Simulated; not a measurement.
# Y2Si2O7, PBE: a self-consistent calculation at fixed positions

Program: an electronic-structure code (development build), plane waves with its own PAW datasets. The cell is strained, with displaced atoms. It was generated, and needn't be a real material.

## Input

Lengths are in Å, energies in eV and positions fractional. Keys for the starting density, mixing and convergence are left out.

```yaml
crystal:
  lattice:
    - [3.515231, 4.579681, -0.000811]
    - [3.499277, -4.56745, 0.001746]
    - [0.9786, 0.003025, -4.709308]
  atoms:
    - { symbol: "Y", position: [0.28859, 0.683734, 0.991985] }
    - { symbol: "Y", position: [0.671266, 0.275745, 0.003191] }
    - { symbol: Si, position: [0.239019, 0.203593, 0.607622] }
    - { symbol: Si, position: [0.797247, 0.761257, 0.408736] }
    - { symbol: O, position: [0.976638, 0.980999, 0.498838] }
    - { symbol: O, position: [0.392548, 0.387489, 0.217218] }
    - { symbol: O, position: [0.649276, 0.616854, 0.711449] }
    - { symbol: O, position: [0.408174, 0.075254, 0.736812] }
    - { symbol: O, position: [0.928003, 0.591324, 0.238699] }
    - { symbol: O, position: [0.587883, 0.93319, 0.236329] }
    - { symbol: O, position: [0.080868, 0.387037, 0.783979] }
kpoints:
  mp_grid: { grid: [3, 4, 4], shift: [0.0, 0.5, 0.0] }
magnetization:
  spin_polarized: false
scf:
  occupations: { method: fermi_dirac }
  lower_state_search: "off"
hamiltonian:
  pseudopotentials: { kind: paw }
  xc: pbe
basis:
  ecutwfc: 420
```

## Result

- Free energy: -12955.3794 eV per cell, -1177.7618 eV per atom (its zero depends on the PAW datasets)
- Energy extrapolated to zero smearing: -12955.3794 eV per cell
- Valence electrons: 72
- k-points at the start of the run: 24
- Spin: not polarised

Electrons near each atom are the smooth valence density's integral over a sphere (radii in Å: Y 1.40, Si 1.40, O 0.95). The spheres may overlap, only waves up to 11 Å⁻¹ are summed, and the values aren't ionic charges.

| Atom | Electrons |
|---|---|
| Y 1 | 8.99 |
| Y 2 | 9.17 |
| Si 3 | 5.39 |
| Si 4 | 6.82 |
| O 5 | 5.88 |
| O 6 | 5.73 |
| O 7 | 5.85 |
| O 8 | 5.92 |
| O 9 | 5.85 |
| O 10 | 5.72 |
| O 11 | 5.73 |

Long-wave Fourier components of the smooth valence density, as the integral over the cell of the density times exp(-iG·r), in electrons:

| h k l | d, Å | Re | Im |
|---|---|---|---|
| 1 0 0 | 5.501 | -6.79 | 0.74 |
| 0 1 0 | 5.484 | -5.62 | -0.56 |
| 0 0 1 | 4.709 | 7.78 | 0.16 |
| 1 -1 0 | 4.574 | -2.16 | -1.73 |
| 1 0 1 | 3.906 | -4.05 | -2.41 |
| 0 1 1 | 3.898 | -5.16 | -2.50 |
| 1 1 0 | 3.434 | -5.13 | 4.00 |
| 1 0 -1 | 3.320 | -12.7 | -3.30 |
| 0 1 -1 | 3.317 | -13.9 | -3.20 |
| 1 -1 1 | 3.282 | -16.2 | 2.89 |
| 1 -1 -1 | 3.280 | -16.6 | 0.82 |
| 1 1 1 | 3.090 | 18.4 | 2.32 |
| 2 -1 0 | 2.790 | 7.75 | 3.06 |
| 1 -2 0 | 2.783 | 2.73 | -0.58 |

This state isn't known to be the ground state.
